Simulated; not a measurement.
# ZrN6B3Eu4, PBE: a self-consistent calculation at fixed positions

Program: an electronic-structure code (development build), plane waves with its own PAW datasets. The cell is a known structure type with other elements put in, then strained and with its atoms displaced. It was generated, and needn't be a real material.

## Input

Lengths are in Å, energies in eV and positions fractional. Keys for the starting density, mixing and convergence are left out.

```yaml
crystal:
  lattice:
    - [-3.850168, 3.80985, 3.752942]
    - [3.785514, -3.841624, 3.720061]
    - [3.79692, 3.788375, -3.784716]
  atoms:
    - { symbol: Zr, position: [0.002823, 0.997469, 0.997127] }
    - { symbol: "N", position: [0.000173, 0.316831, 0.315142] }
    - { symbol: "N", position: [0.317613, 0.003262, 0.316557] }
    - { symbol: "N", position: [0.001296, 0.683111, 0.683338] }
    - { symbol: "N", position: [0.67957, 0.994354, 0.683204] }
    - { symbol: "N", position: [0.309711, 0.314596, 0.996372] }
    - { symbol: "N", position: [0.683458, 0.685909, 0.999936] }
    - { symbol: B, position: [0.002141, 0.501762, 0.498965] }
    - { symbol: B, position: [0.501608, 0.997766, 0.503181] }
    - { symbol: B, position: [0.499634, 0.501684, 0.003215] }
    - { symbol: Eu, position: [0.505797, 0.50012, 0.503334] }
    - { symbol: Eu, position: [0.501868, 0.99785, 0.999242] }
    - { symbol: Eu, position: [0.001195, 0.001015, 0.503847] }
    - { symbol: Eu, position: [0.000589, 0.497997, 0.0021] }
kpoints:
  mp_grid: { grid: [4, 4, 4], shift: [0.5, 0.0, 0.5] }
magnetization:
  spin_polarized: false
scf:
  occupations: { method: fermi_dirac }
  lower_state_search: "off"
hamiltonian:
  pseudopotentials: { kind: paw }
  xc: pbe
basis:
  ecutwfc: 420
```

## Result

- Free energy: -42009.3829 eV per cell, -3000.6702 eV per atom (its zero depends on the PAW datasets)
- Energy extrapolated to zero smearing: -42007.8101 eV per cell
- Valence electrons: 119
- k-points at the start of the run: 32
- Spin: not polarised

Electrons near each atom are the smooth valence density's integral over a sphere (radii in Å: Zr 1.40, N 1.02, B 1.15, Eu 1.40). The spheres may overlap, only waves up to 11 Å⁻¹ are summed, and the values aren't ionic charges.

| Atom | Electrons |
|---|---|
| Zr 1 | 10.15 |
| N 2 | 5.01 |
| N 3 | 4.97 |
| N 4 | 5.02 |
| N 5 | 5.04 |
| N 6 | 5.04 |
| N 7 | 5.02 |
| B 8 | 4.05 |
| B 9 | 3.98 |
| B 10 | 4.08 |
| Eu 11 | 14.79 |
| Eu 12 | 14.78 |
| Eu 13 | 14.78 |
| Eu 14 | 14.78 |

Long-wave Fourier components of the smooth valence density, as its integral over the cell times exp(-iG·r), in electrons:

| h k l | d, Å | Re | Im |
|---|---|---|---|
| 1 -1 0 | 5.405 | 8.90 | 0.06 |
| 1 0 -1 | 5.368 | 8.90 | -0.33 |
| 0 1 -1 | 5.350 | 9.06 | -0.38 |
| 0 0 1 | 5.329 | 8.82 | 0.74 |
| 1 0 0 | 5.304 | 8.82 | 0.18 |
| 0 1 0 | 5.276 | 8.83 | 0.24 |
| 1 -1 1 | 3.799 | -23.0 | 1.60 |
| 1 -1 -1 | 3.791 | -22.9 | 0.08 |
| 1 1 -1 | 3.736 | -22.8 | -0.29 |
| 2 -1 -1 | 3.117 | -5.71 | -1.56 |
| 2 -1 0 | 3.107 | -5.65 | -0.04 |
| 1 -2 1 | 3.106 | -6.15 | -0.83 |
| 1 0 -2 | 3.096 | -5.75 | 0.36 |
| 0 1 -2 | 3.095 | -5.93 | -0.33 |

This state isn't known to be the ground state.
